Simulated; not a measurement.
# Er2Ni2Si4, PBE: a self-consistent calculation at fixed positions

Program: an electronic-structure code (development build), plane waves with its own PAW datasets. The cell is strained, with displaced atoms. It was generated, and needn't be a real material.

## Input

Lengths are in Å, energies in eV and positions fractional. Keys for the starting density, mixing and convergence are left out.

```yaml
crystal:
  lattice:
    - [3.846951, -0.032032, 0.004932]
    - [1.990516, -8.158254, 0.050382]
    - [-0.004919, 0.022834, -3.778361]
  atoms:
    - { symbol: Er, position: [0.113741, 0.79365, 0.762064] }
    - { symbol: Er, position: [0.889465, 0.211569, 0.233701] }
    - { symbol: Ni, position: [0.330543, 0.35322, 0.734579] }
    - { symbol: Ni, position: [0.670988, 0.645131, 0.248775] }
    - { symbol: Si, position: [0.46492, 0.076419, 0.748197] }
    - { symbol: Si, position: [0.547682, 0.923337, 0.256911] }
    - { symbol: Si, position: [0.743199, 0.500518, 0.754701] }
    - { symbol: Si, position: [0.26247, 0.499101, 0.25444] }
kpoints:
  mp_grid: { grid: [5, 3, 5], shift: [0.5, 0.5, 0.0] }
magnetization:
  spin_polarized: false
scf:
  occupations: { method: fermi_dirac }
  lower_state_search: "off"
hamiltonian:
  pseudopotentials: { kind: paw }
  xc: pbe
basis:
  ecutwfc: 420
```

## Result

- Free energy: -38400.2946 eV per cell, -4800.0368 eV per atom (its zero depends on the PAW datasets)
- Energy extrapolated to zero smearing: -38399.7575 eV per cell
- Valence electrons: 96
- k-points at the start of the run: 38
- Spin: not polarised

Electrons near each atom are the smooth valence density's integral over a sphere (radii in Å: Er 1.40, Ni 1.38, Si 1.40). The spheres may overlap, only waves up to 11 Å⁻¹ are summed, and the values aren't ionic charges.

| Atom | Electrons |
|---|---|
| Er 1 | 20.16 |
| Er 2 | 20.16 |
| Ni 3 | 18.47 |
| Ni 4 | 18.46 |
| Si 5 | 3.86 |
| Si 6 | 3.85 |
| Si 7 | 3.98 |
| Si 8 | 3.99 |

Long-wave Fourier components of the smooth valence density, as its integral over the cell times exp(-iG·r), in electrons:

| h k l | d, Å | Re | Im |
|---|---|---|---|
| 0 1 0 | 8.141 | -11.3 | -0.28 |
| 0 2 0 | 4.071 | -31.5 | 0.92 |
| 0 0 1 | 3.778 | 1.52 | -0.03 |
| 1 1 0 | 3.757 | 11.7 | -0.59 |
| 1 0 0 | 3.730 | 7.08 | -0.04 |
| 0 1 -1 | 3.443 | 7.42 | 0.10 |
| 0 1 1 | 3.412 | -4.55 | 1.44 |
| 1 2 0 | 3.163 | 14.8 | 0.68 |
| 1 -1 0 | 3.114 | 13.0 | -0.28 |
| 0 2 -1 | 2.786 | 35.6 | -1.65 |
| 0 2 1 | 2.753 | -39.1 | -1.29 |
| 0 3 0 | 2.714 | 3.73 | 1.30 |
| 1 1 -1 | 2.671 | 39.9 | -1.96 |
| 1 1 1 | 2.657 | -34.9 | -1.10 |

This state isn't known to be the ground state.
